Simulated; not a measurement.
# Rb5Cl6ScPr2Te8, a composed functional: a self-consistent calculation at fixed positions

Program: an electronic-structure code (development build), plane waves with its own PAW datasets. The cell is a stack of two films. It was generated, and needn't be a real material.

## Input

Lengths are in Å, energies in eV and positions fractional. Keys for the starting density, mixing and convergence are left out.

```yaml
crystal:
  lattice:
    - [7.074121, -0.018349, 0.044915]
    - [-0.018349, 6.943614, 0.052194]
    - [0.090245, 0.104871, 14.438552]
  atoms:
    - { symbol: Rb, position: [0.122939, 0.147238, 0.105054] }
    - { symbol: Rb, position: [0.624814, 0.645719, 0.112719] }
    - { symbol: Rb, position: [0.613583, 0.154563, 0.302856] }
    - { symbol: Cl, position: [0.115788, 0.649887, 0.124941] }
    - { symbol: Cl, position: [0.895529, 0.869858, 0.310869] }
    - { symbol: Cl, position: [0.616503, 0.156637, 0.089091] }
    - { symbol: Cl, position: [0.350843, 0.425692, 0.308692] }
    - { symbol: Cl, position: [0.897605, 0.422674, 0.307777] }
    - { symbol: Cl, position: [0.354316, 0.875096, 0.299967] }
    - { symbol: Sc, position: [0.118834, 0.651226, 0.305771] }
    - { symbol: Pr, position: [0.989847, 0.576488, 0.915114], spin: 2.0 }
    - { symbol: Pr, position: [0.495685, 0.064174, 0.920711], spin: 2.0 }
    - { symbol: Rb, position: [0.997589, 0.572491, 0.629506] }
    - { symbol: Rb, position: [0.491782, 0.064917, 0.633354] }
    - { symbol: Te, position: [0.353629, 0.434728, 0.800895] }
    - { symbol: Te, position: [0.136756, 0.935479, 0.803183] }
    - { symbol: Te, position: [0.636031, 0.715762, 0.802184] }
    - { symbol: Te, position: [0.847851, 0.208367, 0.795728] }
    - { symbol: Te, position: [0.339663, 0.719387, 0.45926] }
    - { symbol: Te, position: [0.135807, 0.216884, 0.471061] }
    - { symbol: Te, position: [0.620657, 0.431762, 0.464855] }
    - { symbol: Te, position: [0.849094, 0.935548, 0.469916] }
kpoints:
  mp_grid: { grid: [3, 3, 2], shift: [0.5, 0.0, 0.0] }
magnetization:
  spin_polarized: true
scf:
  occupations: { method: gaussian, width: 0.0185 }
hamiltonian:
  pseudopotentials: { kind: paw }
  xc: { exchange: { rpw86: 0.13, pbe: 0.87 }, correlation: pbe }
basis:
  ecutwfc: 420
```

## Result

- Free energy: -94782.6705 eV per cell, -4308.3032 eV per atom (its zero depends on the PAW datasets)
- Energy extrapolated to zero smearing: -94782.6685 eV per cell
- Valence electrons: 252
- k-points at the start of the run: 10
- Spin: collinear

Electrons near each atom are the smooth valence density's integral over a sphere (radii in Å: Rb 1.40, Cl 1.28, Sc 1.40, Pr 1.40, Te 1.40). The spheres may overlap, only waves up to 11 Å⁻¹ are summed, and the values aren't ionic charges. The spin moments are the program's own, from other spheres that don't overlap.

| Atom | Electrons | Spin moment, μB |
|---|---|---|
| Rb 1 | 7.44 | 0.02 |
| Rb 2 | 7.44 | 0.02 |
| Rb 3 | 7.69 | 0.00 |
| Cl 4 | 6.23 | 0.00 |
| Cl 5 | 6.48 | 0.07 |
| Cl 6 | 6.25 | 0.00 |
| Cl 7 | 6.40 | 0.00 |
| Cl 8 | 6.38 | -0.01 |
| Cl 9 | 6.42 | -0.05 |
| Sc 10 | 10.33 | 0.02 |
| Pr 11 | 10.49 | 2.54 |
| Pr 12 | 10.51 | 2.38 |
| Rb 13 | 7.48 | 0.00 |
| Rb 14 | 7.48 | 0.01 |
| Te 15 | 14.13 | 0.05 |
| Te 16 | 14.16 | 0.03 |
| Te 17 | 14.16 | 0.04 |
| Te 18 | 14.14 | 0.04 |
| Te 19 | 14.14 | -0.11 |
| Te 20 | 14.05 | 0.04 |
| Te 21 | 14.09 | -0.07 |
| Te 22 | 14.13 | 0.13 |

Long-wave Fourier components of the smooth valence density, as its integral over the cell times exp(-iG·r), in electrons:

| h k l | d, Å | Re | Im |
|---|---|---|---|
| 0 0 1 | 14.437 | -23.8 | 8.15 |
| 0 0 2 | 7.218 | -10.7 | 62.1 |
| 1 0 0 | 7.074 | 3.01 | -5.06 |
| 0 1 0 | 6.943 | -2.61 | 5.29 |
| 1 0 1 | 6.384 | -7.98 | -0.09 |
| 1 0 -1 | 6.321 | 2.70 | 6.33 |
| 0 1 1 | 6.293 | 7.79 | 4.47 |
| 0 1 -1 | 6.221 | -3.19 | -6.73 |
| 1 0 2 | 5.084 | -0.27 | 3.47 |
| 0 1 2 | 5.041 | -0.31 | -8.68 |
| 1 0 -2 | 5.021 | -6.39 | 2.43 |
| 1 -1 0 | 4.968 | -5.29 | 1.27 |
| 0 1 -2 | 4.967 | 9.88 | -3.36 |
| 1 1 0 | 4.942 | 10.6 | 11.2 |

This state isn't known to be the ground state. An open f shell has many self-consistent states, and a run often ends in a higher one.
